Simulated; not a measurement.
# V2Ga2Se6, a composed functional: a self-consistent calculation at fixed positions

Program: an electronic-structure code (development build), plane waves with its own PAW datasets. The cell is a known structure type with other elements put in, at an estimated volume. It was generated, and needn't be a real material.

## Input

Lengths are in Å, energies in eV and positions fractional. Keys for the starting density, mixing and convergence are left out.

```yaml
crystal:
  lattice:
    - [3.332441, 5.771955, 0.0]
    - [-3.332441, 5.771955, 0.0]
    - [0.0, 0.0, 5.582255]
  atoms:
    - { symbol: V, position: [0.0, 0.0, 0.0] }
    - { symbol: V, position: [0.0, 0.0, 0.5] }
    - { symbol: Ga, position: [0.3333, 0.3334, 0.75] }
    - { symbol: Ga, position: [0.6666, 0.6667, 0.25] }
    - { symbol: Se, position: [0.1684, 0.1684, 0.25] }
    - { symbol: Se, position: [0.8316, 0.3368, 0.75] }
    - { symbol: Se, position: [0.6632, 0.1684, 0.25] }
    - { symbol: Se, position: [0.8316, 0.8316, 0.75] }
    - { symbol: Se, position: [0.1684, 0.6632, 0.25] }
    - { symbol: Se, position: [0.3368, 0.8316, 0.75] }
kpoints:
  mp_grid: { grid: [3, 3, 3], shift: [0.0, 0.0, 0.0] }
magnetization:
  spin_polarized: false
scf:
  occupations: { method: cold, width: 0.027 }
  lower_state_search: "off"
hamiltonian:
  pseudopotentials: { kind: paw }
  xc: { exchange: r2scan, correlation: pbesol }
basis:
  ecutwfc: 500
```

## Result

- Free energy: -46339.3541 eV per cell, -4633.9354 eV per atom (its zero depends on the PAW datasets)
- Energy extrapolated to zero smearing: -46339.3531 eV per cell
- Valence electrons: 148
- k-points at the start of the run: 8
- Spin: not polarised

Electrons near each atom are the smooth valence density's integral over a sphere (radii in Å: V 1.40, Ga 1.40, Se 1.40). The spheres may overlap, only waves up to 11 Å⁻¹ are summed, and the values aren't ionic charges.

| Atom | Electrons |
|---|---|
| V 1 | 12.64 |
| V 2 | 12.64 |
| Ga 3 | 11.43 |
| Ga 4 | 11.43 |
| Se 5 | 15.11 |
| Se 6 | 15.11 |
| Se 7 | 15.11 |
| Se 8 | 15.11 |
| Se 9 | 15.11 |
| Se 10 | 15.11 |

Long-wave Fourier components of the smooth valence density, as its integral over the cell times exp(-iG·r), in electrons:

| h k l | d, Å | Re | Im |
|---|---|---|---|
| 0 1 0 | 5.772 | 24.2 | 0.00 |
| 1 0 0 | 5.772 | 24.2 | 0.00 |
| 1 1 0 | 5.772 | 24.2 | 0.00 |
| 0 1 1 | 4.013 | -4.83 | -0.01 |
| 0 1 -1 | 4.013 | 4.83 | 0.01 |
| 1 0 1 | 4.013 | -4.83 | 0.01 |
| 1 0 -1 | 4.013 | 4.83 | -0.01 |
| 1 1 1 | 4.013 | 4.83 | 0.00 |
| 1 1 -1 | 4.013 | -4.83 | 0.00 |
| 1 -1 0 | 3.332 | 13.4 | 0.01 |
| 1 2 0 | 3.332 | 13.4 | -0.01 |
| 2 1 0 | 3.332 | 13.4 | 0.01 |
| 0 2 0 | 2.886 | -24.5 | 0.01 |
| 2 0 0 | 2.886 | -24.5 | -0.01 |

This state isn't known to be the ground state.
